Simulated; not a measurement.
# Se7SAu8, PBE: a self-consistent calculation at fixed positions

Program: an electronic-structure code (development build), plane waves with its own PAW datasets. The cell is a crystal's, with a point defect. It was generated, and needn't be a real material.

## Input

Lengths are in Å, energies in eV and positions fractional. Keys for the starting density, mixing and convergence are left out.

```yaml
crystal:
  lattice:
    - [2.498331, 1.89802, 5.954082]
    - [8.524509, -3.660641, -0.040719]
    - [4.304312, 5.586892, 0.015746]
  atoms:
    - { symbol: Se, position: [0.721933, 0.438843, 0.742385] }
    - { symbol: Se, position: [0.729517, 0.934957, 0.711883] }
    - { symbol: S, position: [0.721001, 0.199543, 0.226759] }
    - { symbol: Se, position: [0.763268, 0.675601, 0.207113] }
    - { symbol: Se, position: [0.270793, 0.313535, 0.758422] }
    - { symbol: Se, position: [0.240892, 0.814589, 0.793842] }
    - { symbol: Se, position: [0.290419, 0.05256, 0.310425] }
    - { symbol: Se, position: [0.267089, 0.574249, 0.277699] }
    - { symbol: Au, position: [0.498885, 0.998869, 0.474373] }
    - { symbol: Au, position: [0.505678, 0.4975, 0.453155] }
    - { symbol: Au, position: [0.489961, 0.250495, 0.00869] }
    - { symbol: Au, position: [0.480523, 0.733193, 0.998471] }
    - { symbol: Au, position: [0.003178, 0.988353, 0.971524] }
    - { symbol: Au, position: [0.983694, 0.498883, 0.03352] }
    - { symbol: Au, position: [0.018307, 0.242602, 0.495995] }
    - { symbol: Au, position: [0.977901, 0.750473, 0.522072] }
kpoints:
  mp_grid: { grid: [3, 2, 3], shift: [0.0, 0.0, 0.0] }
magnetization:
  spin_polarized: false
scf:
  occupations: { method: fermi_dirac }
  lower_state_search: "off"
hamiltonian:
  pseudopotentials: { kind: paw }
  xc: pbe
basis:
  ecutwfc: 420
```

## Result

- Free energy: -144377.1777 eV per cell, -9023.5736 eV per atom (its zero depends on the PAW datasets)
- Energy extrapolated to zero smearing: -144377.1330 eV per cell
- Valence electrons: 270
- k-points at the start of the run: 10
- Spin: not polarised

Electrons near each atom are the smooth valence density's integral over a sphere (radii in Å: Se 1.40, S 1.32, Au 1.40). The spheres may overlap, only waves up to 11 Å⁻¹ are summed, and the values aren't ionic charges.

| Atom | Electrons |
|---|---|
| Se 1 | 14.90 |
| Se 2 | 15.11 |
| S 3 | 5.15 |
| Se 4 | 15.37 |
| Se 5 | 14.89 |
| Se 6 | 15.29 |
| Se 7 | 15.63 |
| Se 8 | 15.37 |
| Au 9 | 18.18 |
| Au 10 | 17.97 |
| Au 11 | 17.88 |
| Au 12 | 17.99 |
| Au 13 | 17.91 |
| Au 14 | 17.99 |
| Au 15 | 17.77 |
| Au 16 | 17.88 |

Long-wave Fourier components of the smooth valence density, as its integral over the cell times exp(-iG·r), in electrons:

| h k l | d, Å | Re | Im |
|---|---|---|---|
| 0 1 0 | 8.909 | -5.50 | 11.5 |
| 0 0 1 | 6.202 | -2.29 | 3.41 |
| 1 0 0 | 5.951 | -10.2 | -10.0 |
| 1 0 1 | 5.634 | -6.83 | 9.44 |
| 0 1 1 | 5.546 | -2.40 | 18.7 |
| 1 1 1 | 5.501 | 2.87 | 11.4 |
| 1 1 0 | 5.280 | -8.16 | -1.65 |
| 0 1 -1 | 4.731 | -14.0 | -5.84 |
| 1 -1 0 | 4.673 | 10.8 | -13.6 |
| 0 2 0 | 4.454 | 7.53 | 4.78 |
| 1 -1 1 | 4.258 | -5.80 | -1.96 |
| 1 2 1 | 4.089 | 72.0 | 23.0 |
| 0 2 1 | 3.946 | -76.2 | -11.9 |
| 1 2 0 | 3.815 | -11.1 | 13.4 |

This state isn't known to be the ground state.
